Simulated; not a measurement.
# Ag8S4, r2SCAN: a self-consistent calculation at fixed positions

Program: an electronic-structure code (development build), plane waves with its own PAW datasets. The cell is a slab in vacuum. It was generated, and needn't be a real material.

## Input

Lengths are in Å, energies in eV and positions fractional. Keys for the starting density, mixing and convergence are left out.

```yaml
crystal:
  lattice:
    - [4.287443, 0.0, 0.0]
    - [1.500846, 8.104967, 0.0]
    - [0.0, 0.0, 24.590621]
  atoms:
    - { symbol: Ag, position: [0.528769, 0.523582, 0.112765] }
    - { symbol: Ag, position: [0.556724, 0.508795, 0.394192] }
    - { symbol: Ag, position: [0.565198, 0.506288, 0.244195] }
    - { symbol: Ag, position: [0.610822, 0.492966, 0.533418] }
    - { symbol: S, position: [0.251126, 0.758736, 0.182502] }
    - { symbol: S, position: [0.313235, 0.759592, 0.46779] }
    - { symbol: S, position: [0.764955, 0.223675, 0.034239] }
    - { symbol: S, position: [0.834156, 0.255734, 0.317867] }
    - { symbol: Ag, position: [0.856161, 0.123385, 0.219125] }
    - { symbol: Ag, position: [0.95294, 0.127418, 0.507238] }
    - { symbol: Ag, position: [0.162068, 0.858019, 0.073892] }
    - { symbol: Ag, position: [0.186629, 0.902848, 0.357023] }
kpoints:
  mp_grid: { grid: [4, 3, 1], shift: [0.5, 0.0, 0.0] }
magnetization:
  spin_polarized: false
scf:
  occupations: { method: fermi_dirac, width: 0.0162 }
  lower_state_search: "off"
hamiltonian:
  pseudopotentials: { kind: paw }
  xc: r2scan
basis:
  ecutwfc: 500
```

## Result

- Free energy: -64441.0790 eV per cell, -5370.0899 eV per atom (its zero depends on the PAW datasets)
- Energy extrapolated to zero smearing: -64441.0725 eV per cell
- Valence electrons: 176
- k-points at the start of the run: 6
- Spin: not polarised

Electrons near each atom are the smooth valence density's integral over a sphere (radii in Å: Ag 1.40, S 1.32). The spheres may overlap, only waves up to 11 Å⁻¹ are summed, and the values aren't ionic charges.

| Atom | Electrons |
|---|---|
| Ag 1 | 17.77 |
| Ag 2 | 17.74 |
| Ag 3 | 17.78 |
| Ag 4 | 17.76 |
| S 5 | 5.03 |
| S 6 | 4.98 |
| S 7 | 4.83 |
| S 8 | 5.03 |
| Ag 9 | 17.74 |
| Ag 10 | 17.73 |
| Ag 11 | 17.73 |
| Ag 12 | 17.69 |

Long-wave Fourier components of the smooth valence density, as its integral over the cell times exp(-iG·r), in electrons:

| h k l | d, Å | Re | Im |
|---|---|---|---|
| 0 0 1 | 24.591 | -28.3 | -93.0 |
| 0 0 2 | 12.295 | 16.9 | -14.6 |
| 0 0 3 | 8.197 | -26.9 | -14.3 |
| 0 1 0 | 8.105 | -18.8 | 2.29 |
| 0 1 1 | 7.698 | 14.6 | 19.9 |
| 0 1 -1 | 7.698 | 3.39 | 4.28 |
| 0 1 2 | 6.767 | 0.09 | 11.2 |
| 0 1 -2 | 6.767 | -0.89 | -3.16 |
| 0 0 4 | 6.148 | 11.2 | -22.3 |
| 0 1 3 | 5.763 | 44.4 | 8.79 |
| 0 1 -3 | 5.763 | -17.8 | 13.8 |
| 0 0 5 | 4.918 | -14.4 | 2.84 |
| 0 1 4 | 4.898 | 13.3 | -36.2 |
| 0 1 -4 | 4.898 | 2.20 | -31.3 |

This state isn't known to be the ground state.
